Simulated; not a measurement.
# Ni4Sb4Se4, PBE: a self-consistent calculation at fixed positions

Program: an electronic-structure code (development build), plane waves with its own PAW datasets. The cell is strained, with displaced atoms. It was generated, and needn't be a real material.

## Input

Lengths are in Å, energies in eV and positions fractional. Keys for the starting density, mixing and convergence are left out.

```yaml
crystal:
  lattice:
    - [6.191278, -0.000397, -0.001336]
    - [-0.000397, 6.190879, 0.00169]
    - [-0.001336, 0.00169, 6.189057]
  atoms:
    - { symbol: Ni, position: [0.953499, 0.981263, 0.962645] }
    - { symbol: Ni, position: [0.515951, 0.003852, 0.494661] }
    - { symbol: Ni, position: [0.501233, 0.525723, 0.054506] }
    - { symbol: Ni, position: [0.018319, 0.503573, 0.506932] }
    - { symbol: Sb, position: [0.651658, 0.611292, 0.605609] }
    - { symbol: Sb, position: [0.88417, 0.354871, 0.106243] }
    - { symbol: Sb, position: [0.118478, 0.864078, 0.35286] }
    - { symbol: Sb, position: [0.358936, 0.129329, 0.869951] }
    - { symbol: Se, position: [0.371432, 0.409545, 0.381578] }
    - { symbol: Se, position: [0.126893, 0.621936, 0.87711] }
    - { symbol: Se, position: [0.8698, 0.12225, 0.59656] }
    - { symbol: Se, position: [0.627589, 0.861095, 0.125663] }
kpoints:
  mp_grid: { grid: [3, 3, 3], shift: [0.5, 0.5, 0.5] }
magnetization:
  spin_polarized: false
scf:
  occupations: { method: fermi_dirac }
  lower_state_search: "off"
hamiltonian:
  pseudopotentials: { kind: paw }
  xc: pbe
basis:
  ecutwfc: 420
```

## Result

- Free energy: -71175.6029 eV per cell, -5931.3002 eV per atom (its zero depends on the PAW datasets)
- Energy extrapolated to zero smearing: -71175.4781 eV per cell
- Valence electrons: 196
- k-points at the start of the run: 14
- Spin: not polarised

Electrons near each atom are the smooth valence density's integral over a sphere (radii in Å: Ni 1.38, Sb 1.40, Se 1.40). The spheres may overlap, only waves up to 11 Å⁻¹ are summed, and the values aren't ionic charges.

| Atom | Electrons |
|---|---|
| Ni 1 | 17.75 |
| Ni 2 | 17.60 |
| Ni 3 | 17.78 |
| Ni 4 | 17.85 |
| Sb 5 | 13.10 |
| Sb 6 | 13.06 |
| Sb 7 | 13.04 |
| Sb 8 | 12.95 |
| Se 9 | 15.17 |
| Se 10 | 15.06 |
| Se 11 | 15.09 |
| Se 12 | 15.14 |

Long-wave Fourier components of the smooth valence density, as its integral over the cell times exp(-iG·r), in electrons:

| h k l | d, Å | Re | Im |
|---|---|---|---|
| 1 0 0 | 6.191 | 2.67 | 5.21 |
| 0 1 0 | 6.191 | -3.21 | 6.37 |
| 0 0 1 | 6.189 | -2.34 | -4.20 |
| 0 1 1 | 4.378 | 6.66 | 13.4 |
| 1 0 -1 | 4.378 | 1.45 | -11.8 |
| 1 -1 0 | 4.378 | 1.41 | 14.0 |
| 1 1 0 | 4.378 | 1.01 | 11.1 |
| 1 0 1 | 4.376 | 0.94 | 13.9 |
| 0 1 -1 | 4.376 | -2.01 | 0.27 |
| 1 -1 -1 | 3.575 | 21.1 | 7.17 |
| 1 1 1 | 3.574 | 21.9 | -7.18 |
| 1 1 -1 | 3.574 | 26.3 | 1.60 |
| 1 -1 1 | 3.573 | 31.8 | -4.14 |
| 2 0 0 | 3.096 | 47.6 | 1.80 |

This state isn't known to be the ground state.
